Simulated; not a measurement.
# Er2Si4Ni4, a composed functional: a self-consistent calculation at fixed positions

Program: an electronic-structure code (development build), plane waves with its own PAW datasets. The cell is disordered. It was generated, and needn't be a real material.

## Input

Lengths are in Å, energies in eV and positions fractional. Keys for the starting density, mixing and convergence are left out.

```yaml
crystal:
  lattice:
    - [5.964406, 0.613927, -0.965786]
    - [-0.731665, 5.445976, 0.199952]
    - [0.969685, -0.421737, 4.612931]
  atoms:
    - { symbol: Er, position: [0.347313, 0.254508, 0.679065] }
    - { symbol: Er, position: [0.629338, 0.500035, 0.197697] }
    - { symbol: Si, position: [0.03111, 0.56631, 0.568461] }
    - { symbol: Si, position: [0.253439, 0.819407, 0.245267] }
    - { symbol: Si, position: [0.722247, 0.732169, 0.726611] }
    - { symbol: Si, position: [0.798632, 0.222183, 0.747105] }
    - { symbol: Ni, position: [0.355468, 0.756892, 0.700195] }
    - { symbol: Ni, position: [0.030309, 0.934595, 0.894833] }
    - { symbol: Ni, position: [0.087157, 0.30743, 0.173668] }
    - { symbol: Ni, position: [0.864825, 0.9468, 0.359269] }
kpoints:
  mp_grid: { grid: [3, 4, 4], shift: [0.0, 0.0, 0.5] }
magnetization:
  spin_polarized: false
scf:
  occupations: { method: methfessel_paxton, width: 0.0721 }
  lower_state_search: "off"
hamiltonian:
  pseudopotentials: { kind: paw }
  xc: { exchange: { rpw86: 0.12, slater: 0.88 }, correlation: lyp }
basis:
  ecutwfc: 420
```

## Result

- Free energy: -49076.0815 eV per cell, -4907.6081 eV per atom (its zero depends on the PAW datasets)
- Energy extrapolated to zero smearing: -49076.0801 eV per cell
- Valence electrons: 132
- k-points at the start of the run: 24
- Spin: not polarised

Electrons near each atom are the smooth valence density's integral over a sphere (radii in Å: Er 1.40, Si 1.40, Ni 1.38). The spheres may overlap, only waves up to 11 Å⁻¹ are summed, and the values aren't ionic charges.

| Atom | Electrons |
|---|---|
| Er 1 | 20.20 |
| Er 2 | 20.22 |
| Si 3 | 3.93 |
| Si 4 | 3.38 |
| Si 5 | 3.89 |
| Si 6 | 3.53 |
| Ni 7 | 18.10 |
| Ni 8 | 18.20 |
| Ni 9 | 17.70 |
| Ni 10 | 17.85 |

Long-wave Fourier components of the smooth valence density, as its integral over the cell times exp(-iG·r), in electrons:

| h k l | d, Å | Re | Im |
|---|---|---|---|
| 1 0 0 | 6.066 | 10.0 | -12.1 |
| 0 1 0 | 5.478 | 4.74 | -2.32 |
| 0 0 1 | 4.715 | 0.46 | 1.12 |
| 1 -1 0 | 4.135 | 39.0 | 0.80 |
| 1 1 0 | 3.999 | 18.4 | -4.62 |
| 1 0 1 | 3.786 | 46.2 | -15.2 |
| 0 1 -1 | 3.721 | 5.88 | -19.8 |
| 1 0 -1 | 3.662 | -20.2 | 15.8 |
| 0 1 1 | 3.442 | -14.6 | 13.0 |
| 1 -1 1 | 3.245 | 15.9 | -19.9 |
| 1 1 -1 | 3.104 | 18.1 | -17.0 |
| 2 0 0 | 3.033 | 6.04 | 8.55 |
| 1 1 1 | 2.999 | -0.91 | -12.0 |
| 1 -1 -1 | 2.988 | -6.04 | 6.45 |

This state isn't known to be the ground state.
